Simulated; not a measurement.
# Cs2Li2Cr2O8, PBE +U: a self-consistent calculation at fixed positions

Program: an electronic-structure code (development build), plane waves with its own PAW datasets. The cell is a known structure type with other elements put in, at an estimated volume. It was generated, and needn't be a real material.

## Input

Lengths are in Å, energies in eV and positions fractional. Keys for the starting density, mixing and convergence are left out.

```yaml
crystal:
  lattice:
    - [5.45241359, 0.0, 0.0]
    - [-2.72620729, 4.72193256, 0.0]
    - [0.0, 0.0, 9.15001572]
  atoms:
    - { symbol: Cs, position: [0.0, 0.0, 0.0] }
    - { symbol: Cs, position: [0.0, 0.0, 0.5] }
    - { symbol: Li, position: [0.3333, 0.6667, 0.18] }
    - { symbol: Li, position: [0.6667, 0.3333, 0.68] }
    - { symbol: Cr, position: [0.3333, 0.6667, 0.7925], spin: 3.0 }
    - { symbol: Cr, position: [0.6667, 0.3333, 0.2925], spin: 3.0 }
    - { symbol: O, position: [0.3333, 0.6667, 0.9678] }
    - { symbol: O, position: [0.6667, 0.3333, 0.4678] }
    - { symbol: O, position: [0.3973, 0.3613, 0.2337] }
    - { symbol: O, position: [0.6387, 0.036, 0.2337] }
    - { symbol: O, position: [0.964, 0.6027, 0.2337] }
    - { symbol: O, position: [0.3613, 0.3973, 0.7337] }
    - { symbol: O, position: [0.036, 0.6387, 0.7337] }
    - { symbol: O, position: [0.6027, 0.964, 0.7337] }
kpoints:
  mp_grid: { grid: [4, 4, 2], shift: [0.0, 0.0, 0.5] }
magnetization:
  spin_polarized: true
scf:
  occupations: { method: fermi_dirac }
  lower_state_search: "off"
hamiltonian:
  pseudopotentials: { kind: paw }
  xc: pbe
  hubbard:
    projectors: all-electron-ortho-atomic
    sites: [{ species: Cr, l: d, u_eff: 3.93 }]
basis:
  ecutwfc: 420
```

## Result

- Free energy: -23045.2396 eV per cell, -1646.0885 eV per atom (its zero depends on the PAW datasets)
- Energy extrapolated to zero smearing: -23045.2396 eV per cell
- Valence electrons: 100
- k-points at the start of the run: 10
- Spin: collinear, with every site's spin moment under 0.01 μB

Electrons near each atom are the smooth valence density's integral over a sphere (radii in Å: Cs 1.40, Li 1.40, Cr 1.40, O 0.95). The spheres may overlap, only waves up to 11 Å⁻¹ are summed, and the values aren't ionic charges.

| Atom | Electrons |
|---|---|
| Cs 1 | 6.71 |
| Cs 2 | 6.71 |
| Li 3 | 3.70 |
| Li 4 | 3.70 |
| Cr 5 | 17.12 |
| Cr 6 | 17.12 |
| O 7 | 5.76 |
| O 8 | 5.76 |
| O 9 | 5.72 |
| O 10 | 5.72 |
| O 11 | 5.72 |
| O 12 | 5.72 |
| O 13 | 5.72 |
| O 14 | 5.72 |

Long-wave Fourier components of the smooth valence density, as its integral over the cell times exp(-iG·r), in electrons:

| h k l | d, Å | Re | Im |
|---|---|---|---|
| 0 1 0 | 4.722 | -13.0 | 0.00 |
| 1 0 0 | 4.722 | -13.0 | 0.00 |
| 1 -1 0 | 4.722 | -13.0 | 0.00 |
| 0 0 2 | 4.575 | -33.2 | 5.59 |
| 0 1 1 | 4.196 | -20.6 | 15.1 |
| 0 1 -1 | 4.196 | 20.6 | 15.1 |
| 1 0 1 | 4.196 | 20.6 | -15.1 |
| 1 0 -1 | 4.196 | -20.6 | -15.1 |
| 1 -1 1 | 4.196 | -20.6 | 15.1 |
| 1 -1 -1 | 4.196 | 20.6 | 15.1 |
| 0 1 2 | 3.286 | 16.7 | -4.35 |
| 0 1 -2 | 3.286 | 16.7 | 4.35 |
| 1 0 2 | 3.286 | 16.7 | -4.35 |
| 1 0 -2 | 3.286 | 16.7 | 4.35 |

This state isn't known to be the ground state.
